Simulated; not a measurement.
# Pd6Hg2, a composed functional +U: a self-consistent calculation at fixed positions

Program: an electronic-structure code (development build), plane waves with its own PAW datasets. The cell is a known structure type with other elements put in, at an estimated volume. It was generated, and needn't be a real material.

## Input

Lengths are in Å, energies in eV and positions fractional. Keys for the starting density, mixing and convergence are left out.

```yaml
crystal:
  lattice:
    - [0.0, 0.0, 6.138106]
    - [5.045433, -3.546548, 3.069053]
    - [5.045433, 3.546548, -3.069053]
  atoms:
    - { symbol: Pd, position: [0.0, 0.5, 0.5] }
    - { symbol: Pd, position: [0.5, 0.0, 0.5] }
    - { symbol: Pd, position: [0.0, 0.0, 0.5] }
    - { symbol: Pd, position: [0.5, 0.5, 0.0] }
    - { symbol: Pd, position: [0.0, 0.5, 0.0] }
    - { symbol: Hg, position: [0.5, 0.0, 0.0] }
    - { symbol: Hg, position: [0.0, 0.0, 0.0] }
    - { symbol: Pd, position: [0.5, 0.5, 0.5] }
kpoints:
  mp_grid: { grid: [4, 3, 3], shift: [0.5, 0.0, 0.0] }
magnetization:
  spin_polarized: false
scf:
  occupations: { method: cold, width: 0.147 }
  lower_state_search: "off"
hamiltonian:
  pseudopotentials: { kind: paw }
  xc:
    exchange: { pbe: { weight: 1.0, kappa: 0.593, mu: 0.2513 } }
    correlation: lda
  hubbard: { projectors: atomic, sites: [{ species: Pd, l: d, u_eff: 1.9 }] }
basis:
  ecutwfc: 420
```

## Result

- Free energy: -70138.7181 eV per cell, -8767.3398 eV per atom (its zero depends on the PAW datasets)
- Energy extrapolated to zero smearing: -70138.7255 eV per cell
- Valence electrons: 148
- k-points at the start of the run: 12
- Spin: not polarised

Electrons near each atom are the smooth valence density's integral over a sphere (radii in Å: Pd 1.40, Hg 1.40). The spheres may overlap, only waves up to 11 Å⁻¹ are summed, and the values aren't ionic charges.

| Atom | Electrons |
|---|---|
| Pd 1 | 16.91 |
| Pd 2 | 16.92 |
| Pd 3 | 16.92 |
| Pd 4 | 16.92 |
| Pd 5 | 16.92 |
| Hg 6 | 18.39 |
| Hg 7 | 18.39 |
| Pd 8 | 16.91 |

Eigenvalues of the Hubbard occupation matrices (for one spin):

- Pd 1 4d: 0.91 0.97 0.98 0.99 0.99
- Pd 2 4d: 0.94 0.97 0.98 0.99 0.99
- Pd 3 4d: 0.94 0.97 0.98 0.99 0.99
- Pd 4 4d: 0.94 0.97 0.98 0.99 0.99
- Pd 5 4d: 0.94 0.97 0.98 0.99 0.99
- Pd 8 4d: 0.91 0.97 0.98 0.99 0.99

Long-wave Fourier components of the smooth valence density, as its integral over the cell times exp(-iG·r), in electrons:

| h k l | d, Å | Re | Im |
|---|---|---|---|
| 0 0 1 | 5.803 | 2.85 | 0.00 |
| 0 1 0 | 5.803 | 2.85 | 0.00 |
| 0 1 1 | 5.045 | 2.61 | 0.00 |
| 0 1 -1 | 3.546 | 1.95 | 0.00 |
| 2 1 -1 | 3.069 | 1.64 | 0.00 |
| 0 1 2 | 3.039 | 1.64 | 0.00 |
| 0 2 1 | 3.039 | 1.64 | 0.00 |
| 0 0 2 | 2.901 | 92.6 | 0.00 |
| 0 2 0 | 2.901 | 92.6 | 0.00 |
| 2 0 -1 | 2.713 | 1.33 | 0.00 |
| 2 1 0 | 2.713 | 1.33 | 0.00 |
| 2 1 -2 | 2.713 | 1.35 | 0.00 |
| 2 2 -1 | 2.713 | 1.35 | 0.00 |
| 2 0 -2 | 2.622 | 84.6 | 0.00 |

This state isn't known to be the ground state.
